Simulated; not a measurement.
# Pt3TbTi2Ge2Nd2, PBE: a self-consistent calculation at fixed positions

Program: an electronic-structure code (development build), plane waves with its own PAW datasets. The cell is a stack of two films. It was generated, and needn't be a real material.

## Input

Lengths are in Å, energies in eV and positions fractional. Keys for the starting density, mixing and convergence are left out.

```yaml
crystal:
  lattice:
    - [4.134543, 0.027239, -0.012185]
    - [-0.027239, -4.1402, 0.019393]
    - [-0.037937, -0.060381, 12.770619]
  atoms:
    - { symbol: Pt, position: [0.202663, 0.184628, 0.082887] }
    - { symbol: Pt, position: [0.686326, 0.654523, 0.080297] }
    - { symbol: Pt, position: [0.186787, 0.642288, 0.238809] }
    - { symbol: Tb, position: [0.747143, 0.141091, 0.236727] }
    - { symbol: Ti, position: [0.214149, 0.804281, 0.669901] }
    - { symbol: Ti, position: [0.733175, 0.294408, 0.66201] }
    - { symbol: Ge, position: [0.288983, 0.266905, 0.805174] }
    - { symbol: Ge, position: [0.678285, 0.785879, 0.522006] }
    - { symbol: Nd, position: [0.245549, 0.320254, 0.452657] }
    - { symbol: Nd, position: [0.715635, 0.767404, 0.870029] }
kpoints:
  mp_grid: { grid: [4, 4, 2], shift: [0.0, 0.0, 0.0] }
magnetization:
  spin_polarized: false
scf:
  occupations: { method: gaussian, width: 0.1155 }
  lower_state_search: "off"
hamiltonian:
  pseudopotentials: { kind: paw }
  xc: pbe
basis:
  ecutwfc: 420
```

## Result

- Free energy: -75760.2379 eV per cell, -7576.0238 eV per atom (its zero depends on the PAW datasets)
- Energy extrapolated to zero smearing: -75759.9481 eV per cell
- Valence electrons: 153
- k-points at the start of the run: 20
- Spin: not polarised

Electrons near each atom are the smooth valence density's integral over a sphere (radii in Å: Pt 1.40, Tb 1.40, Ti 1.40, Ge 1.40, Nd 1.40). The spheres may overlap, only waves up to 11 Å⁻¹ are summed, and the values aren't ionic charges.

| Atom | Electrons |
|---|---|
| Pt 1 | 16.85 |
| Pt 2 | 16.94 |
| Pt 3 | 17.01 |
| Tb 4 | 17.07 |
| Ti 5 | 10.86 |
| Ti 6 | 10.87 |
| Ge 7 | 13.17 |
| Ge 8 | 13.12 |
| Nd 9 | 11.57 |
| Nd 10 | 11.59 |

Long-wave Fourier components of the smooth valence density, as its integral over the cell times exp(-iG·r), in electrons:

| h k l | d, Å | Re | Im |
|---|---|---|---|
| 0 0 1 | 12.770 | 9.02 | -12.3 |
| 0 0 2 | 6.385 | -14.8 | -28.2 |
| 0 0 3 | 4.257 | -20.6 | -2.45 |
| 0 1 0 | 4.140 | -2.88 | -1.11 |
| 1 0 0 | 4.134 | -4.64 | 0.24 |
| 0 1 1 | 3.949 | -1.43 | 0.27 |
| 1 0 -1 | 3.940 | -0.12 | 8.22 |
| 0 1 -1 | 3.927 | 0.23 | -3.97 |
| 1 0 1 | 3.926 | 2.38 | -8.07 |
| 0 1 2 | 3.489 | 1.76 | 9.69 |
| 1 0 -2 | 3.479 | -14.5 | 11.7 |
| 1 0 2 | 3.461 | -1.51 | 6.87 |
| 0 1 -2 | 3.459 | -5.37 | 12.5 |
| 0 0 4 | 3.192 | 10.4 | -9.90 |

This state isn't known to be the ground state.
